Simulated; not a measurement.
# YBaFe2O5, a composed functional: a self-consistent calculation at fixed positions

Program: an electronic-structure code (development build), plane waves with its own PAW datasets. The cell is a slab in vacuum. It was generated, and needn't be a real material.

## Input

Lengths are in Å, energies in eV and positions fractional. Keys for the starting density, mixing and convergence are left out.

```yaml
crystal:
  lattice:
    - [7.845574, 0.0, 0.0]
    - [0.080869, -5.756735, 0.0]
    - [0.0, 0.0, 15.235119]
  atoms:
    - { symbol: "Y", position: [0.516619, 0.363121, 0.143423] }
    - { symbol: Ba, position: [0.000339, 0.338657, 0.131956] }
    - { symbol: Fe, position: [0.275447, 0.873078, 0.15814] }
    - { symbol: Fe, position: [0.739155, 0.871527, 0.130353] }
    - { symbol: O, position: [0.00619, 0.853178, 0.145932] }
    - { symbol: O, position: [0.284641, 0.589849, 0.054344] }
    - { symbol: O, position: [0.697482, 0.639537, 0.055063] }
    - { symbol: O, position: [0.311393, 0.152995, 0.052866] }
    - { symbol: O, position: [0.699439, 0.091296, 0.033396] }
kpoints:
  mp_grid: { grid: [3, 3, 1], shift: [0.0, 0.5, 0.0] }
magnetization:
  spin_polarized: false
scf:
  occupations: { method: methfessel_paxton, width: 0.2307 }
  lower_state_search: "off"
hamiltonian:
  pseudopotentials: { kind: paw }
  xc:
    exchange: { pbe: { weight: 1.0, kappa: 0.467, mu: 0.2599 } }
    correlation: lyp
basis:
  ecutwfc: 420
```

## Result

- Free energy: -21634.7028 eV per cell, -2403.8559 eV per atom (its zero depends on the PAW datasets)
- Energy extrapolated to zero smearing: -21634.6765 eV per cell
- Valence electrons: 83
- k-points at the start of the run: 5
- Spin: not polarised

Electrons near each atom are the smooth valence density's integral over a sphere (radii in Å: Y 1.40, Ba 1.40, Fe 1.40, O 0.95). The spheres may overlap, only waves up to 11 Å⁻¹ are summed, and the values aren't ionic charges.

| Atom | Electrons |
|---|---|
| Y 1 | 8.65 |
| Ba 2 | 7.28 |
| Fe 3 | 15.03 |
| Fe 4 | 15.80 |
| O 5 | 5.46 |
| O 6 | 5.31 |
| O 7 | 5.46 |
| O 8 | 5.33 |
| O 9 | 5.35 |

Long-wave Fourier components of the smooth valence density, as the integral over the cell of the density times exp(-iG·r), in electrons:

| h k l | d, Å | Re | Im |
|---|---|---|---|
| 0 0 1 | 15.235 | 58.8 | -51.4 |
| 1 0 0 | 7.845 | -6.08 | 0.73 |
| 0 0 2 | 7.618 | 7.81 | -64.6 |
| 1 0 1 | 6.974 | -7.27 | 4.17 |
| 1 0 -1 | 6.974 | -4.08 | 0.97 |
| 0 1 0 | 5.757 | 14.0 | 12.7 |
| 1 0 2 | 5.465 | -4.13 | 7.80 |
| 1 0 -2 | 5.465 | -5.57 | 2.40 |
| 0 1 1 | 5.385 | 19.2 | -3.62 |
| 0 1 -1 | 5.385 | -2.71 | 17.8 |
| 0 0 3 | 5.078 | -28.8 | -37.7 |
| 1 1 0 | 4.673 | 0.44 | 5.33 |
| 1 -1 0 | 4.610 | 4.15 | -1.28 |
| 0 1 2 | 4.593 | 9.00 | -16.7 |

This state isn't known to be the ground state. Spin polarisation was switched off, and a magnetic state may lie much lower.
